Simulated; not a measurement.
# CaAs, r2SCAN: a self-consistent calculation at fixed positions

Program: an electronic-structure code (development build), plane waves with its own PAW datasets. The system is an isolated atom, molecule or cluster in a periodic box.

## Input

Lengths are in Å, energies in eV and positions fractional. Keys for the starting density, mixing and convergence are left out.

```yaml
crystal:
  lattice:
    - [10.70807, 0.0, 0.0]
    - [0.0, 10.70807, 0.0]
    - [0.0, 0.0, 10.70807]
  atoms:
    - { symbol: Ca, position: [0.5, 0.5, 0.354986767], spin: 1.0 }
    - { symbol: As, position: [0.5, 0.5, 0.645013233], spin: 1.0 }
kpoints:
  mp_grid: { grid: [1, 1, 1], shift: [0.0, 0.0, 0.0] }
magnetization:
  spin_polarized: true
scf:
  occupations: { method: fermi_dirac }
hamiltonian:
  pseudopotentials: { kind: paw }
  xc: r2scan
basis:
  ecutwfc: 500
total_charge: 1
```

## Result

- Free energy: -6679.2561 eV per cell, -3339.6281 eV per atom (its zero depends on the PAW datasets)
- Energy extrapolated to zero smearing: -6679.2559 eV per cell
- Valence electrons: 24
- k-points at the start of the run: 1
- Spin: collinear
- Total spin moment of the cell: about 2.0 μB

Electrons near each atom are the smooth valence density's integral over a sphere (radii in Å: Ca 1.40, As 1.40). The spheres may overlap, only waves up to 11 Å⁻¹ are summed, and the values aren't ionic charges. The spin moments are the program's own, from other spheres that don't overlap.

| Atom | Electrons | Spin moment, μB |
|---|---|---|
| Ca 1 | 8.19 | -0.02 |
| As 2 | 13.56 | 1.25 |

Long-wave Fourier components of the smooth valence density, as its integral over the cell times exp(-iG·r), in electrons:

| h k l | d, Å | Re | Im |
|---|---|---|---|
| 0 0 1 | 10.708 | -14.3 | 4.92 |
| 0 1 0 | 10.708 | -23.1 | 0.00 |
| 1 0 0 | 10.708 | -23.1 | 0.00 |
| 0 1 1 | 7.572 | 13.8 | -4.70 |
| 0 1 -1 | 7.572 | 13.8 | 4.70 |
| 1 0 1 | 7.572 | 13.8 | -4.70 |
| 1 0 -1 | 7.572 | 13.8 | 4.70 |
| 1 1 0 | 7.572 | 22.2 | 0.00 |
| 1 -1 0 | 7.572 | 22.2 | 0.00 |
| 1 1 1 | 6.182 | -13.2 | 4.51 |
| 1 1 -1 | 6.182 | -13.2 | -4.51 |
| 1 -1 1 | 6.182 | -13.2 | 4.51 |
| 1 -1 -1 | 6.182 | -13.2 | -4.51 |
| 0 0 2 | 5.354 | -4.60 | -5.38 |

This state isn't known to be the ground state.
